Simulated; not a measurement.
# O6PbAs2, r2SCAN: a self-consistent calculation at fixed positions

Program: an electronic-structure code (development build), plane waves with its own PAW datasets. The cell is a known structure type with other elements put in, then strained and with its atoms displaced. It was generated, and needn't be a real material.

## Input

Lengths are in Å, energies in eV and positions fractional. Keys for the starting density, mixing and convergence are left out.

```yaml
crystal:
  lattice:
    - [2.623139, 4.184815, -0.078575]
    - [-2.593676, 4.167805, 0.048791]
    - [-0.129255, -0.017451, 5.125834]
  atoms:
    - { symbol: O, position: [0.379832, 0.624626, 0.294175] }
    - { symbol: O, position: [0.993349, 0.385398, 0.299609] }
    - { symbol: O, position: [0.621279, 0.998453, 0.296079] }
    - { symbol: O, position: [0.00547, 0.618857, 0.699684] }
    - { symbol: O, position: [0.609084, 0.379435, 0.693627] }
    - { symbol: O, position: [0.38255, 0.003847, 0.707035] }
    - { symbol: Pb, position: [0.996684, 0.999848, 0.996469] }
    - { symbol: As, position: [0.335641, 0.332949, 0.495135] }
    - { symbol: As, position: [0.666252, 0.669683, 0.497896] }
kpoints:
  mp_grid: { grid: [4, 4, 4], shift: [0.5, 0.0, 0.5] }
magnetization:
  spin_polarized: false
scf:
  occupations: { method: fermi_dirac }
  lower_state_search: "off"
hamiltonian:
  pseudopotentials: { kind: paw }
  xc: r2scan
basis:
  ecutwfc: 500
```

## Result

- Free energy: -25057.6736 eV per cell, -2784.1860 eV per atom (its zero depends on the PAW datasets)
- Energy extrapolated to zero smearing: -25057.6736 eV per cell
- Valence electrons: 80
- k-points at the start of the run: 32
- Spin: not polarised

Electrons near each atom are the smooth valence density's integral over a sphere (radii in Å: O 0.95, Pb 1.40, As 1.40). The spheres may overlap, only waves up to 11 Å⁻¹ are summed, and the values aren't ionic charges.

| Atom | Electrons |
|---|---|
| O 1 | 5.82 |
| O 2 | 5.76 |
| O 3 | 5.76 |
| O 4 | 5.75 |
| O 5 | 5.86 |
| O 6 | 5.74 |
| Pb 7 | 11.85 |
| As 8 | 15.84 |
| As 9 | 15.71 |

Long-wave Fourier components of the smooth valence density, as the integral over the cell of the density times exp(-iG·r), in electrons:

| h k l | d, Å | Re | Im |
|---|---|---|---|
| 0 0 1 | 5.121 | -23.9 | -0.40 |
| 1 0 0 | 4.435 | -7.05 | 0.13 |
| 0 1 0 | 4.409 | -6.41 | 0.23 |
| 1 1 0 | 4.176 | -6.71 | 0.82 |
| 1 0 -1 | 3.431 | 19.8 | -0.33 |
| 0 1 1 | 3.406 | 20.5 | 0.62 |
| 0 1 -1 | 3.280 | 19.6 | -0.42 |
| 1 0 1 | 3.279 | 20.2 | 0.05 |
| 1 1 -1 | 3.247 | 19.8 | -0.38 |
| 1 1 1 | 3.226 | 18.7 | 0.02 |
| 1 -1 0 | 2.606 | 12.8 | 0.14 |
| 0 0 2 | 2.561 | 4.37 | 0.65 |
| 2 1 0 | 2.462 | 12.3 | -0.43 |
| 1 2 0 | 2.449 | 12.4 | -0.17 |

This state isn't known to be the ground state.
